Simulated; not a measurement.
# Mg2Tm4Si4, r2SCAN: a self-consistent calculation at fixed positions

Program: an electronic-structure code (development build), plane waves with its own PAW datasets. The cell is a known structure type with other elements put in, at an estimated volume. It was generated, and needn't be a real material.

## Input

Lengths are in Å, energies in eV and positions fractional. Keys for the starting density, mixing and convergence are left out.

```yaml
crystal:
  lattice:
    - [6.92682206, 0.0, 0.0]
    - [0.0, 6.92682206, 0.0]
    - [0.0, 0.0, 4.06643261]
  atoms:
    - { symbol: Mg, position: [0.0, 0.0, 0.0] }
    - { symbol: Mg, position: [0.5, 0.5, 0.0] }
    - { symbol: Tm, position: [0.1782, 0.6782, 0.5] }
    - { symbol: Tm, position: [0.3218, 0.1782, 0.5] }
    - { symbol: Tm, position: [0.8218, 0.3218, 0.5] }
    - { symbol: Tm, position: [0.6782, 0.8218, 0.5] }
    - { symbol: Si, position: [0.38163, 0.88163, 0.0] }
    - { symbol: Si, position: [0.11837, 0.38163, 0.0] }
    - { symbol: Si, position: [0.61837, 0.11837, 0.0] }
    - { symbol: Si, position: [0.88163, 0.61837, 0.0] }
kpoints:
  mp_grid: { grid: [3, 3, 5], shift: [0.0, 0.0, 0.0] }
magnetization:
  spin_polarized: false
scf:
  occupations: { method: gaussian, width: 0.0191 }
  lower_state_search: standard
hamiltonian:
  pseudopotentials: { kind: paw }
  xc: r2scan
basis:
  ecutwfc: 500
```

## Result

- Free energy: -58101.9146 eV per cell, -5810.1915 eV per atom (its zero depends on the PAW datasets)
- Energy extrapolated to zero smearing: -58101.9077 eV per cell
- Valence electrons: 128
- k-points at the start of the run: 23 (the crystal's symmetry wasn't imposed)
- Spin: not polarised

Electrons near each atom are the smooth valence density's integral over a sphere (radii in Å: Mg 1.40, Tm 1.40, Si 1.40). The spheres may overlap, only waves up to 11 Å⁻¹ are summed, and the values aren't ionic charges.

| Atom | Electrons |
|---|---|
| Mg 1 | 9.08 |
| Mg 2 | 9.08 |
| Tm 3 | 20.98 |
| Tm 4 | 20.98 |
| Tm 5 | 20.98 |
| Tm 6 | 20.98 |
| Si 7 | 3.57 |
| Si 8 | 3.57 |
| Si 9 | 3.57 |
| Si 10 | 3.57 |

Long-wave Fourier components of the smooth valence density, as its integral over the cell times exp(-iG·r), in electrons:

| h k l | d, Å | Re | Im |
|---|---|---|---|
| 1 1 0 | 4.898 | -3.36 | 0.00 |
| 1 -1 0 | 4.898 | -3.36 | 0.00 |
| 0 0 1 | 4.066 | -48.8 | 0.00 |
| 0 2 0 | 3.463 | -26.5 | 0.00 |
| 2 0 0 | 3.463 | -26.5 | 0.00 |
| 1 1 1 | 3.129 | 24.1 | 0.00 |
| 1 1 -1 | 3.129 | 24.1 | 0.00 |
| 1 -1 1 | 3.129 | 24.1 | 0.00 |
| 1 -1 -1 | 3.129 | 24.1 | 0.00 |
| 1 2 0 | 3.098 | -41.9 | 0.00 |
| 1 -2 0 | 3.098 | 41.9 | 0.00 |
| 2 1 0 | 3.098 | 41.9 | 0.00 |
| 2 -1 0 | 3.098 | -41.9 | 0.00 |
| 0 2 1 | 2.637 | 49.6 | 0.00 |

This state isn't known to be the ground state.
